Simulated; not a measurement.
# ZrF2, PBEsol: a self-consistent calculation at fixed positions

Program: an electronic-structure code (development build), plane waves with its own PAW datasets. The system is an isolated atom, molecule or cluster in a periodic box.

## Input

Lengths are in Å, energies in eV and positions fractional. Keys for the starting density, mixing and convergence are left out.

```yaml
crystal:
  lattice:
    - [8.81018, 0.0, 0.0]
    - [0.0, 9.263318, 0.0]
    - [0.0, 0.0, 9.989626]
  atoms:
    - { symbol: Zr, position: [0.431076469, 0.409989305, 0.578140587] }
    - { symbol: F, position: [0.568923531, 0.590010695, 0.619819494] }
    - { symbol: F, position: [0.520907562, 0.435330505, 0.380180506] }
kpoints:
  mp_grid: { grid: [1, 1, 1], shift: [0.0, 0.0, 0.0] }
magnetization:
  spin_polarized: false
scf:
  occupations: { method: fermi_dirac }
  lower_state_search: "off"
hamiltonian:
  pseudopotentials: { kind: paw }
  xc: pbesol
basis:
  ecutwfc: 420
```

## Result

- Free energy: -5726.8957 eV per cell, -1908.9652 eV per atom (its zero depends on the PAW datasets)
- Energy extrapolated to zero smearing: -5726.7959 eV per cell
- Valence electrons: 26
- k-points at the start of the run: 1
- Spin: not polarised

Electrons near each atom are the smooth valence density's integral over a sphere (radii in Å: Zr 1.40, F 0.96). The spheres may overlap, only waves up to 11 Å⁻¹ are summed, and the values aren't ionic charges.

| Atom | Electrons |
|---|---|
| Zr 1 | 9.73 |
| F 2 | 6.60 |
| F 3 | 6.59 |

Long-wave Fourier components of the smooth valence density, as its integral over the cell times exp(-iG·r), in electrons:

| h k l | d, Å | Re | Im |
|---|---|---|---|
| 0 0 1 | 9.990 | -19.7 | 4.98 |
| 0 1 0 | 9.263 | -21.2 | -4.55 |
| 1 0 0 | 8.810 | -22.7 | -0.36 |
| 0 1 1 | 6.792 | 14.2 | 0.39 |
| 0 1 -1 | 6.792 | 18.0 | 7.28 |
| 1 0 1 | 6.608 | 17.7 | -2.92 |
| 1 0 -1 | 6.608 | 16.7 | 4.47 |
| 1 1 0 | 6.384 | 15.5 | 4.12 |
| 1 -1 0 | 6.384 | 21.8 | -3.83 |
| 1 1 1 | 5.379 | -10.1 | -3.57 |
| 1 1 -1 | 5.379 | -13.2 | -4.22 |
| 1 -1 1 | 5.379 | -18.9 | 7.44 |
| 1 -1 -1 | 5.379 | -14.3 | -1.82 |
| 0 0 2 | 4.995 | 5.66 | -7.27 |

This state isn't known to be the ground state.
